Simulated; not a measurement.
# Mg3Tm3Ga3, a composed functional: a self-consistent calculation at fixed positions

Program: an electronic-structure code (development build), plane waves with its own PAW datasets. The cell is disordered. It was generated, and needn't be a real material.

## Input

Lengths are in Å, energies in eV and positions fractional. Keys for the starting density, mixing and convergence are left out.

```yaml
crystal:
  lattice:
    - [5.82577, 1.424579, -0.674235]
    - [0.316517, 6.512179, -0.605572]
    - [0.120142, 1.473451, 5.674196]
  atoms:
    - { symbol: Mg, position: [0.782673, 0.935479, 0.679847] }
    - { symbol: Mg, position: [0.406924, 0.739535, 0.333935] }
    - { symbol: Mg, position: [0.009362, 0.350223, 0.776149] }
    - { symbol: Tm, position: [0.51923, 0.327019, 0.894931] }
    - { symbol: Tm, position: [0.2992, 0.873333, 0.806674] }
    - { symbol: Tm, position: [0.045349, 0.200514, 0.304097] }
    - { symbol: Ga, position: [0.008442, 0.657607, 0.419805] }
    - { symbol: Ga, position: [0.499437, 0.280085, 0.402788] }
    - { symbol: Ga, position: [0.768258, 0.626974, 0.029116] }
kpoints:
  mp_grid: { grid: [3, 3, 3], shift: [0.5, 0.5, 0.0] }
magnetization:
  spin_polarized: false
scf:
  occupations: { method: fermi_dirac }
  lower_state_search: "off"
hamiltonian:
  pseudopotentials: { kind: paw }
  xc:
    exchange: { pbe: { weight: 1.0, kappa: 0.512, mu: 0.2233 } }
    correlation: lyp
basis:
  ecutwfc: 420
```

## Result

- Free energy: -55783.9125 eV per cell, -6198.2125 eV per atom (its zero depends on the PAW datasets)
- Energy extrapolated to zero smearing: -55783.3443 eV per cell
- Valence electrons: 138
- k-points at the start of the run: 14
- Spin: not polarised

Electrons near each atom are the smooth valence density's integral over a sphere (radii in Å: Mg 1.40, Tm 1.40, Ga 1.40). The spheres may overlap, only waves up to 11 Å⁻¹ are summed, and the values aren't ionic charges.

| Atom | Electrons |
|---|---|
| Mg 1 | 9.14 |
| Mg 2 | 9.02 |
| Mg 3 | 9.16 |
| Tm 4 | 20.94 |
| Tm 5 | 20.96 |
| Tm 6 | 20.93 |
| Ga 7 | 12.02 |
| Ga 8 | 12.01 |
| Ga 9 | 12.10 |

Long-wave Fourier components of the smooth valence density, as its integral over the cell times exp(-iG·r), in electrons:

| h k l | d, Å | Re | Im |
|---|---|---|---|
| 0 1 0 | 6.163 | -3.39 | -11.2 |
| 0 0 1 | 5.768 | 1.26 | 7.03 |
| 1 0 0 | 5.754 | -2.25 | -8.40 |
| 1 1 0 | 5.026 | 6.29 | -12.0 |
| 0 1 1 | 4.643 | -17.7 | 8.97 |
| 1 0 -1 | 4.248 | -19.0 | 24.3 |
| 1 1 1 | 3.937 | -5.37 | -5.46 |
| 1 0 1 | 3.919 | -16.1 | -9.62 |
| 0 1 -1 | 3.881 | 0.07 | -9.78 |
| 1 -1 0 | 3.689 | -0.86 | -16.1 |
| 1 1 -1 | 3.657 | 11.3 | -17.1 |
| 1 -1 -1 | 3.358 | -7.68 | -1.66 |
| 1 2 0 | 3.137 | 21.0 | -19.5 |
| 0 2 0 | 3.082 | -39.3 | 16.8 |

This state isn't known to be the ground state.
